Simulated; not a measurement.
# LaRu2Si2, PBE: a self-consistent calculation at fixed positions

Program: an electronic-structure code (development build), plane waves with its own PAW datasets. The cell is strained, with displaced atoms. It was generated, and needn't be a real material.

## Input

Lengths are in Å, energies in eV and positions fractional. Keys for the starting density, mixing and convergence are left out.

```yaml
crystal:
  lattice:
    - [0.004181, 4.246533, 0.047126]
    - [4.167954, 0.004181, -0.055139]
    - [2.151081, 2.069791, -5.083104]
  atoms:
    - { symbol: La, position: [0.008907, 0.029004, 0.954118] }
    - { symbol: Ru, position: [0.753884, 0.24166, 0.475456] }
    - { symbol: Ru, position: [0.247569, 0.774825, 0.487682] }
    - { symbol: Si, position: [0.370637, 0.406262, 0.220578] }
    - { symbol: Si, position: [0.546836, 0.632701, 0.778086] }
kpoints:
  mp_grid: { grid: [5, 5, 4], shift: [0.0, 0.0, 0.5] }
magnetization:
  spin_polarized: false
scf:
  occupations: { method: fermi_dirac }
  lower_state_search: "off"
hamiltonian:
  pseudopotentials: { kind: paw }
  xc: pbe
basis:
  ecutwfc: 420
```

## Result

- Free energy: -19282.0655 eV per cell, -3856.4131 eV per atom (its zero depends on the PAW datasets)
- Energy extrapolated to zero smearing: -19281.9954 eV per cell
- Valence electrons: 51
- k-points at the start of the run: 50
- Spin: not polarised

Electrons near each atom are the smooth valence density's integral over a sphere (radii in Å: La 1.40, Ru 1.40, Si 1.40). The spheres may overlap, only waves up to 11 Å⁻¹ are summed, and the values aren't ionic charges.

| Atom | Electrons |
|---|---|
| La 1 | 8.29 |
| Ru 2 | 15.18 |
| Ru 3 | 15.22 |
| Si 4 | 3.82 |
| Si 5 | 3.79 |

Long-wave Fourier components of the smooth valence density, as its integral over the cell times exp(-iG·r), in electrons:

| h k l | d, Å | Re | Im |
|---|---|---|---|
| 0 0 1 | 5.077 | -18.4 | -0.94 |
| 1 0 0 | 3.948 | 3.17 | -1.19 |
| 0 1 1 | 3.891 | -0.51 | 0.76 |
| 1 0 1 | 3.887 | 3.66 | 0.72 |
| 0 1 0 | 3.820 | 5.25 | -0.81 |
| 1 1 1 | 2.978 | -13.0 | -0.61 |
| 1 -1 0 | 2.970 | -13.2 | 0.43 |
| 1 0 -1 | 2.675 | 2.53 | -0.83 |
| 0 1 2 | 2.661 | 6.64 | 1.69 |
| 1 0 2 | 2.619 | 2.50 | 1.53 |
| 1 -1 -1 | 2.603 | 19.8 | -1.44 |
| 0 1 -1 | 2.594 | 2.22 | -1.27 |
| 1 1 2 | 2.572 | 18.8 | 3.78 |
| 1 1 0 | 2.565 | 19.5 | -1.53 |

This state isn't known to be the ground state.
